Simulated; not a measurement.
# CuNiSb2, PBE: a self-consistent calculation at fixed positions

Program: an electronic-structure code (development build), plane waves with its own PAW datasets. The cell is strained, with displaced atoms. It was generated, and needn't be a real material.

## Input

Lengths are in Å, energies in eV and positions fractional. Keys for the starting density, mixing and convergence are left out.

```yaml
crystal:
  lattice:
    - [4.031173, 0.010387, -0.039907]
    - [-2.006591, 3.615396, 0.016757]
    - [-0.050617, -0.004681, 5.186496]
  atoms:
    - { symbol: Cu, position: [0.975565, 0.96931, 0.982799] }
    - { symbol: Ni, position: [0.97082, 0.974579, 0.509705] }
    - { symbol: Sb, position: [0.348838, 0.698181, 0.291938] }
    - { symbol: Sb, position: [0.630385, 0.284611, 0.742065] }
kpoints:
  mp_grid: { grid: [5, 5, 4], shift: [0.0, 0.5, 0.0] }
magnetization:
  spin_polarized: false
scf:
  occupations: { method: fermi_dirac }
  lower_state_search: "off"
hamiltonian:
  pseudopotentials: { kind: paw }
  xc: pbe
basis:
  ecutwfc: 420
```

## Result

- Free energy: -25434.1725 eV per cell, -6358.5431 eV per atom (its zero depends on the PAW datasets)
- Energy extrapolated to zero smearing: -25434.1380 eV per cell
- Valence electrons: 67
- k-points at the start of the run: 51
- Spin: not polarised

Electrons near each atom are the smooth valence density's integral over a sphere (radii in Å: Cu 1.40, Ni 1.38, Sb 1.40). The spheres may overlap, only waves up to 11 Å⁻¹ are summed, and the values aren't ionic charges.

| Atom | Electrons |
|---|---|
| Cu 1 | 18.64 |
| Ni 2 | 17.90 |
| Sb 3 | 13.15 |
| Sb 4 | 13.18 |

Long-wave Fourier components of the smooth valence density, as the integral over the cell of the density times exp(-iG·r), in electrons:

| h k l | d, Å | Re | Im |
|---|---|---|---|
| 0 0 1 | 5.186 | -2.91 | 3.25 |
| 0 1 0 | 3.621 | 24.5 | 5.06 |
| 1 0 0 | 3.529 | 17.1 | 4.23 |
| 1 -1 0 | 3.514 | 18.6 | -0.39 |
| 0 1 -1 | 2.971 | -14.6 | -4.33 |
| 0 1 1 | 2.966 | 17.7 | 2.04 |
| 1 0 -1 | 2.942 | 16.1 | -0.06 |
| 1 -1 -1 | 2.931 | -11.6 | -4.73 |
| 1 0 1 | 2.893 | -10.9 | 2.53 |
| 1 -1 1 | 2.887 | 16.2 | 0.02 |
| 0 0 2 | 2.593 | 11.2 | 4.53 |
| 0 1 -2 | 2.110 | 29.0 | 4.58 |
| 1 0 -2 | 2.108 | 26.5 | 3.78 |
| 0 1 2 | 2.106 | 21.2 | 5.22 |

This state isn't known to be the ground state. Spin polarisation was switched off, and a magnetic state may lie much lower.
